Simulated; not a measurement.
# BaTiO3, a composed functional: a self-consistent calculation at fixed positions

Program: an electronic-structure code (development build), plane waves with its own PAW datasets. The cell matches entry 5910149 of the Crystallography Open Database, at 1.032 times its volume per atom.

## Input

Lengths are in Å, energies in eV and positions fractional. Keys for the starting density, mixing and convergence are left out.

```yaml
crystal:
  lattice:
    - [4.0118058, 0.0, 0.0]
    - [0.0, 4.0118058, 0.0]
    - [0.0, 0.0, 4.0118058]
  atoms:
    - { symbol: Ba, position: [0.0, 0.0, 0.0] }
    - { symbol: Ti, position: [0.5, 0.5, 0.5], spin: 1.0 }
    - { symbol: O, position: [0.5, 0.5, 0.0] }
    - { symbol: O, position: [0.0, 0.5, 0.5] }
    - { symbol: O, position: [0.5, 0.0, 0.5] }
kpoints:
  mp_grid: { grid: [3, 3, 3], shift: [0, 0, 0] }
magnetization:
  spin_polarized: true
scf:
  occupations: { method: cold, width: 0.0252 }
hamiltonian:
  pseudopotentials: { kind: paw }
  xc:
    exchange: pbe
    correlation: pbe
    exx: { coeff: 0.388, omega: 0.324 }
basis:
  ecutwfc: 420
```

## Result

The hybrid ran on the mesh above. Its free energy and density were then corrected to a 5×5×5 mesh, by adding the change that a PBE run showed between the two meshes.

- Free energy: -10165.5837 eV per cell, -2033.1167 eV per atom (its zero depends on the PAW datasets)
- Valence electrons: 40
- k-points at the start of the run: 4
- Spin: collinear, with every site's spin moment under 0.01 μB

Electrons near each atom are the smooth valence density's integral over a sphere (radii in Å: Ba 1.40, Ti 1.40, O 0.95). The spheres may overlap, only waves up to 11 Å⁻¹ are summed, and the values aren't ionic charges.

| Atom | Electrons |
|---|---|
| Ba 1 | 7.42 |
| Ti 2 | 11.49 |
| O 3 | 5.76 |
| O 4 | 5.76 |
| O 5 | 5.76 |

Long-wave Fourier components of the smooth valence density, as its integral over the cell times exp(-iG·r), in electrons:

| h k l | d, Å | Re | Im |
|---|---|---|---|
| 0 0 1 | 4.012 | -8.45 | 0.00 |
| 0 1 0 | 4.012 | -8.45 | 0.00 |
| 1 0 0 | 4.012 | -8.45 | 0.00 |
| 0 1 1 | 2.837 | 5.39 | 0.00 |
| 0 1 -1 | 2.837 | 5.39 | 0.00 |
| 1 0 1 | 2.837 | 5.39 | 0.00 |
| 1 0 -1 | 2.837 | 5.39 | 0.00 |
| 1 1 0 | 2.837 | 5.39 | 0.00 |
| 1 -1 0 | 2.837 | 5.39 | 0.00 |
| 1 1 1 | 2.316 | 7.25 | 0.00 |
| 1 1 -1 | 2.316 | 7.25 | 0.00 |
| 1 -1 1 | 2.316 | 7.25 | 0.00 |
| 1 -1 -1 | 2.316 | 7.25 | 0.00 |
| 0 0 2 | 2.006 | 14.8 | 0.00 |

This state isn't known to be the ground state.
